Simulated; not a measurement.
# FeNi6, a composed functional: a self-consistent calculation at fixed positions

Program: an electronic-structure code (development build), plane waves with its own PAW datasets. The cell is a crystal's, with a point defect. It was generated, and needn't be a real material.

## Input

Lengths are in Å, energies in eV and positions fractional. Keys for the starting density, mixing and convergence are left out.

```yaml
crystal:
  lattice:
    - [3.432488, -0.001462, -3.43476]
    - [-0.007161, 3.438474, -0.005699]
    - [3.446101, -0.01286, 3.448373]
  atoms:
    - { symbol: Fe, position: [0.481053, 0.002867, 0.538851] }
    - { symbol: Ni, position: [0.227168, 0.482749, 0.753441] }
    - { symbol: Ni, position: [0.756241, 0.495971, 0.247544] }
    - { symbol: Ni, position: [0.029817, 0.040039, 0.533564] }
    - { symbol: Ni, position: [0.522283, 0.028881, 0.011796] }
    - { symbol: Ni, position: [0.263265, 0.537857, 0.221858] }
    - { symbol: Ni, position: [0.78654, 0.524956, 0.798548] }
kpoints:
  mp_grid: { grid: [4, 5, 4], shift: [0.0, 0.0, 0.0] }
magnetization:
  spin_polarized: false
scf:
  occupations: { method: fermi_dirac }
  lower_state_search: "off"
hamiltonian:
  pseudopotentials: { kind: paw }
  xc: { exchange: { rpw86: 0.44, rpbe: 0.56 }, correlation: pbesol }
basis:
  ecutwfc: 420
```

## Result

- Free energy: -39653.5871 eV per cell, -5664.7982 eV per atom (its zero depends on the PAW datasets)
- Energy extrapolated to zero smearing: -39653.3138 eV per cell
- Valence electrons: 124
- k-points at the start of the run: 42
- Spin: not polarised

Electrons near each atom are the smooth valence density's integral over a sphere (radii in Å: Fe 1.40, Ni 1.38). The spheres may overlap, only waves up to 11 Å⁻¹ are summed, and the values aren't ionic charges.

| Atom | Electrons |
|---|---|
| Fe 1 | 16.13 |
| Ni 2 | 18.31 |
| Ni 3 | 17.96 |
| Ni 4 | 18.18 |
| Ni 5 | 18.08 |
| Ni 6 | 17.89 |
| Ni 7 | 18.07 |

Long-wave Fourier components of the smooth valence density, as its integral over the cell times exp(-iG·r), in electrons:

| h k l | d, Å | Re | Im |
|---|---|---|---|
| 0 0 1 | 4.875 | -4.93 | 5.03 |
| 1 0 0 | 4.856 | -8.67 | -2.62 |
| 1 0 -1 | 3.442 | -17.7 | 0.78 |
| 1 0 1 | 3.439 | -13.2 | 14.6 |
| 0 1 0 | 3.438 | -16.6 | -2.71 |
| 0 1 -1 | 2.817 | -19.6 | -2.50 |
| 1 -1 0 | 2.807 | -15.1 | -1.32 |
| 1 1 0 | 2.805 | -15.7 | -2.70 |
| 0 1 1 | 2.803 | -14.0 | 6.79 |
| 0 0 2 | 2.438 | -13.6 | -8.57 |
| 1 -1 1 | 2.437 | -15.6 | 0.98 |
| 1 1 -1 | 2.437 | -13.1 | 18.8 |
| 1 -1 -1 | 2.428 | -14.1 | -3.74 |
| 2 0 0 | 2.428 | -13.9 | -0.54 |

This state isn't known to be the ground state.
